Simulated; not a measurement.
# Cr2K2P4S14Se, r2SCAN: a self-consistent calculation at fixed positions

Program: an electronic-structure code (development build), plane waves with its own PAW datasets. The cell is a crystal's, with a point defect. It was generated, and needn't be a real material.

## Input

Lengths are in Å, energies in eV and positions fractional. Keys for the starting density, mixing and convergence are left out.

```yaml
crystal:
  lattice:
    - [4.404593, 4.955416, 0.000954]
    - [3.505479, -4.960049, 6.467642]
    - [5.306776, -4.95351, -6.455265]
  atoms:
    - { symbol: Cr, position: [0.503269, 0.752753, 0.750695] }
    - { symbol: Cr, position: [0.498138, 0.25209, 0.250622] }
    - { symbol: K, position: [0.088567, 0.702441, 0.201776] }
    - { symbol: K, position: [0.096515, 0.199656, 0.705184] }
    - { symbol: P, position: [0.053338, 0.715093, 0.637913] }
    - { symbol: P, position: [0.04651, 0.218818, 0.136213] }
    - { symbol: P, position: [0.640569, 0.936873, 0.005384] }
    - { symbol: P, position: [0.651049, 0.437639, 0.520447] }
    - { symbol: S, position: [0.818345, 0.853861, 0.620709] }
    - { symbol: S, position: [0.814159, 0.351033, 0.122641] }
    - { symbol: S, position: [0.528431, 0.969887, 0.209718] }
    - { symbol: S, position: [0.527634, 0.478472, 0.707761] }
    - { symbol: S, position: [0.503058, 0.514446, 0.342745] }
    - { symbol: S, position: [0.506706, 0.0139, 0.838852] }
    - { symbol: S, position: [0.142849, 0.654962, 0.836683] }
    - { symbol: S, position: [0.151104, 0.15891, 0.329896] }
    - { symbol: S, position: [0.306603, 0.82167, 0.543415] }
    - { symbol: S, position: [0.31362, 0.330148, 0.04421] }
    - { symbol: S, position: [0.63965, 0.708509, 0.982508] }
    - { symbol: S, position: [0.633498, 0.199369, 0.481312] }
    - { symbol: S, position: [0.976537, 0.509831, 0.512831] }
    - { symbol: S, position: [0.973904, 0.010669, 0.010348] }
    - { symbol: Se, position: [0.854683, 0.985512, 0.313656] }
kpoints:
  mp_grid: { grid: [3, 2, 2], shift: [0.0, 0.5, 0.0] }
magnetization:
  spin_polarized: false
scf:
  occupations: { method: fermi_dirac }
  lower_state_search: "off"
hamiltonian:
  pseudopotentials: { kind: paw }
  xc: r2scan
basis:
  ecutwfc: 500
```

## Result

- Free energy: -31054.6071 eV per cell, -1350.2003 eV per atom (its zero depends on the PAW datasets)
- Energy extrapolated to zero smearing: -31054.3039 eV per cell
- Valence electrons: 166
- k-points at the start of the run: 6
- Spin: not polarised

Electrons near each atom are the smooth valence density's integral over a sphere (radii in Å: Cr 1.40, K 1.40, P 1.39, S 1.32, Se 1.40). The spheres may overlap, only waves up to 11 Å⁻¹ are summed, and the values aren't ionic charges.

| Atom | Electrons |
|---|---|
| Cr 1 | 13.14 |
| Cr 2 | 13.17 |
| K 3 | 7.79 |
| K 4 | 7.78 |
| P 5 | 5.25 |
| P 6 | 5.25 |
| P 7 | 5.34 |
| P 8 | 5.18 |
| S 9 | 5.33 |
| S 10 | 5.38 |
| S 11 | 5.38 |
| S 12 | 5.39 |
| S 13 | 5.33 |
| S 14 | 5.47 |
| S 15 | 5.34 |
| S 16 | 5.51 |
| S 17 | 5.44 |
| S 18 | 5.37 |
| S 19 | 5.43 |
| S 20 | 5.34 |
| S 21 | 5.42 |
| S 22 | 5.38 |
| Se 23 | 15.09 |

Long-wave Fourier components of the smooth valence density, as its integral over the cell times exp(-iG·r), in electrons:

| h k l | d, Å | Re | Im |
|---|---|---|---|
| 0 0 1 | 9.712 | -5.71 | -13.7 |
| 0 1 0 | 8.764 | 15.0 | 1.83 |
| 0 1 1 | 6.552 | -25.1 | -11.5 |
| 1 0 0 | 6.549 | -11.2 | 10.2 |
| 0 1 -1 | 6.462 | 34.3 | 12.2 |
| 1 -1 0 | 5.686 | 9.98 | 10.4 |
| 1 0 -1 | 5.470 | -12.8 | 3.87 |
| 1 0 1 | 5.390 | 6.79 | -12.1 |
| 1 -1 -1 | 4.956 | 16.7 | 12.8 |
| 1 1 0 | 4.895 | 6.56 | 12.1 |
| 1 -1 1 | 4.859 | -14.3 | 4.36 |
| 0 0 2 | 4.856 | -29.6 | -6.20 |
| 0 2 0 | 4.382 | -14.9 | 0.16 |
| 1 1 -1 | 4.378 | -41.7 | 5.69 |

This state isn't known to be the ground state.
